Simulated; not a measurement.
# O8Ba6Mn2, PBE: a self-consistent calculation at fixed positions

Program: an electronic-structure code (development build), plane waves with its own PAW datasets. The cell is a known structure type with other elements put in, at an estimated volume. It was generated, and needn't be a real material.

## Input

Lengths are in Å, energies in eV and positions fractional. Keys for the starting density, mixing and convergence are left out.

```yaml
crystal:
  lattice:
    - [7.27948, 0.0, 0.0]
    - [2.867697, 6.690831, 0.0]
    - [2.867697, 1.890891, 6.418075]
  atoms:
    - { symbol: O, position: [0.0, 0.5, 0.25] }
    - { symbol: O, position: [0.25, 0.0, 0.5] }
    - { symbol: O, position: [0.5, 0.25, 0.0] }
    - { symbol: O, position: [0.0, 0.5, 0.75] }
    - { symbol: O, position: [0.75, 0.0, 0.5] }
    - { symbol: O, position: [0.5, 0.75, 0.0] }
    - { symbol: Ba, position: [0.6667, 0.8333, 0.25] }
    - { symbol: Ba, position: [0.25, 0.6667, 0.8333] }
    - { symbol: Ba, position: [0.8333, 0.25, 0.6667] }
    - { symbol: Ba, position: [0.3333, 0.1667, 0.75] }
    - { symbol: Ba, position: [0.75, 0.3333, 0.1667] }
    - { symbol: Ba, position: [0.1667, 0.75, 0.3333] }
    - { symbol: O, position: [0.0, 0.0, 0.0] }
    - { symbol: O, position: [0.5, 0.5, 0.5] }
    - { symbol: Mn, position: [0.25, 0.25, 0.25], spin: 4.5 }
    - { symbol: Mn, position: [0.75, 0.75, 0.75], spin: -4.5 }
kpoints:
  mp_grid: { grid: [3, 3, 3], shift: [0.5, 0.5, 0.5] }
magnetization:
  spin_polarized: true
scf:
  occupations: { method: fermi_dirac }
hamiltonian:
  pseudopotentials: { kind: paw }
  xc: pbe
basis:
  ecutwfc: 420
```

## Result

- Free energy: -48049.9072 eV per cell, -3003.1192 eV per atom (its zero depends on the PAW datasets)
- Energy extrapolated to zero smearing: -48049.8851 eV per cell
- Valence electrons: 138
- k-points at the start of the run: 6
- Spin: collinear
- Total spin moment of the cell: about 0.0 μB

Electrons near each atom are the smooth valence density's integral over a sphere (radii in Å: O 0.95, Ba 1.40, Mn 1.40). The spheres may overlap, only waves up to 11 Å⁻¹ are summed, and the values aren't ionic charges. The spin moments are the program's own, from other spheres that don't overlap.

| Atom | Electrons | Spin moment, μB |
|---|---|---|
| O 1 | 5.59 | 0.08 |
| O 2 | 5.59 | 0.08 |
| O 3 | 5.59 | 0.08 |
| O 4 | 5.59 | -0.08 |
| O 5 | 5.59 | -0.08 |
| O 6 | 5.59 | -0.08 |
| Ba 7 | 7.40 | 0.00 |
| Ba 8 | 7.40 | 0.00 |
| Ba 9 | 7.40 | 0.00 |
| Ba 10 | 7.40 | 0.00 |
| Ba 11 | 7.40 | 0.00 |
| Ba 12 | 7.40 | 0.00 |
| O 13 | 5.56 | 0.00 |
| O 14 | 5.56 | 0.00 |
| Mn 15 | 14.46 | 3.58 |
| Mn 16 | 14.46 | -3.58 |

Long-wave Fourier components of the smooth valence density, as its integral over the cell times exp(-iG·r), in electrons:

| h k l | d, Å | Re | Im |
|---|---|---|---|
| 1 0 1 | 5.358 | -15.8 | 0.00 |
| 1 1 0 | 5.358 | -15.8 | 0.00 |
| 0 1 1 | 5.358 | -15.8 | 0.00 |
| 1 0 -1 | 4.007 | 10.7 | 0.00 |
| 1 -1 0 | 4.007 | 10.7 | 0.00 |
| 0 1 -1 | 4.007 | 10.7 | 0.00 |
| 1 1 2 | 3.603 | 36.6 | 0.00 |
| 1 2 1 | 3.603 | 36.6 | 0.00 |
| 2 1 1 | 3.603 | 36.6 | 0.00 |
| 0 2 1 | 3.263 | -4.31 | 0.00 |
| 1 0 2 | 3.263 | -4.31 | 0.00 |
| 1 2 0 | 3.263 | 4.31 | 0.00 |
| 2 0 1 | 3.263 | 4.31 | 0.00 |
| 0 1 2 | 3.263 | 4.31 | 0.00 |

This state isn't known to be the ground state.
